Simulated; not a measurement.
# Sn2Zr2F12, r2SCAN: a self-consistent calculation at fixed positions

Program: an electronic-structure code (development build), plane waves with its own PAW datasets. The cell matches entry 1567866 of the Crystallography Open Database, at 0.984 times its volume per atom.

## Input

Lengths are in Å, energies in eV and positions fractional. Keys for the starting density, mixing and convergence are left out.

```yaml
crystal:
  lattice:
    - [6.576642, 0.0, 0.0]
    - [0.0, 5.222303, 0.0]
    - [-2.855581, 0.0, 6.342408]
  atoms:
    - { symbol: Sn, position: [0.75, 0.031, 0.25] }
    - { symbol: Sn, position: [0.25, 0.969, 0.75] }
    - { symbol: Zr, position: [0.75, 0.48265, 0.75] }
    - { symbol: Zr, position: [0.25, 0.51735, 0.25] }
    - { symbol: F, position: [0.6795, 0.205, 0.9173] }
    - { symbol: F, position: [0.8205, 0.205, 0.5827] }
    - { symbol: F, position: [0.3205, 0.795, 0.0827] }
    - { symbol: F, position: [0.1795, 0.795, 0.4173] }
    - { symbol: F, position: [0.9184, 0.6849, 0.0332] }
    - { symbol: F, position: [0.5816, 0.6849, 0.4668] }
    - { symbol: F, position: [0.0816, 0.3151, 0.9668] }
    - { symbol: F, position: [0.4184, 0.3151, 0.5332] }
    - { symbol: F, position: [0.5101, 0.6842, 0.8082] }
    - { symbol: F, position: [0.9899, 0.6842, 0.6918] }
    - { symbol: F, position: [0.4899, 0.3158, 0.1918] }
    - { symbol: F, position: [0.0101, 0.3158, 0.3082] }
kpoints:
  mp_grid: { grid: [3, 4, 3], shift: [0.0, 0.5, 0.5] }
magnetization:
  spin_polarized: false
scf:
  occupations: { method: fermi_dirac }
  lower_state_search: "off"
hamiltonian:
  pseudopotentials: { kind: paw }
  xc: r2scan
basis:
  ecutwfc: 500
```

## Result

- Free energy: -30204.5183 eV per cell, -1887.7824 eV per atom (its zero depends on the PAW datasets)
- Energy extrapolated to zero smearing: -30204.5183 eV per cell
- Valence electrons: 136
- k-points at the start of the run: 10
- Spin: not polarised

Electrons near each atom are the smooth valence density's integral over a sphere (radii in Å: Sn 1.40, Zr 1.40, F 0.96). The spheres may overlap, only waves up to 11 Å⁻¹ are summed, and the values aren't ionic charges.

| Atom | Electrons |
|---|---|
| Sn 1 | 11.97 |
| Sn 2 | 11.97 |
| Zr 3 | 10.22 |
| Zr 4 | 10.22 |
| F 5 | 6.77 |
| F 6 | 6.77 |
| F 7 | 6.77 |
| F 8 | 6.77 |
| F 9 | 6.78 |
| F 10 | 6.78 |
| F 11 | 6.78 |
| F 12 | 6.78 |
| F 13 | 6.78 |
| F 14 | 6.78 |
| F 15 | 6.78 |
| F 16 | 6.78 |

Long-wave Fourier components of the smooth valence density, as its integral over the cell times exp(-iG·r), in electrons:

| h k l | d, Å | Re | Im |
|---|---|---|---|
| 1 0 -1 | 5.672 | 9.43 | 0.00 |
| 0 1 0 | 5.222 | -9.33 | 0.00 |
| 0 1 1 | 4.032 | -6.57 | 0.00 |
| 0 1 -1 | 4.032 | 6.57 | 0.00 |
| 1 1 0 | 3.938 | 13.9 | 0.00 |
| 1 -1 0 | 3.938 | -13.9 | 0.00 |
| 1 1 -1 | 3.842 | -36.9 | 0.00 |
| 1 -1 -1 | 3.842 | -36.9 | 0.00 |
| 1 0 1 | 3.670 | -1.93 | 0.00 |
| 0 0 2 | 3.171 | -13.6 | 0.00 |
| 1 1 1 | 3.003 | 17.7 | 0.00 |
| 1 -1 1 | 3.003 | 17.7 | 0.00 |
| 2 0 0 | 2.998 | -8.28 | 0.00 |
| 1 1 -2 | 2.878 | -14.9 | 0.00 |

This state isn't known to be the ground state.
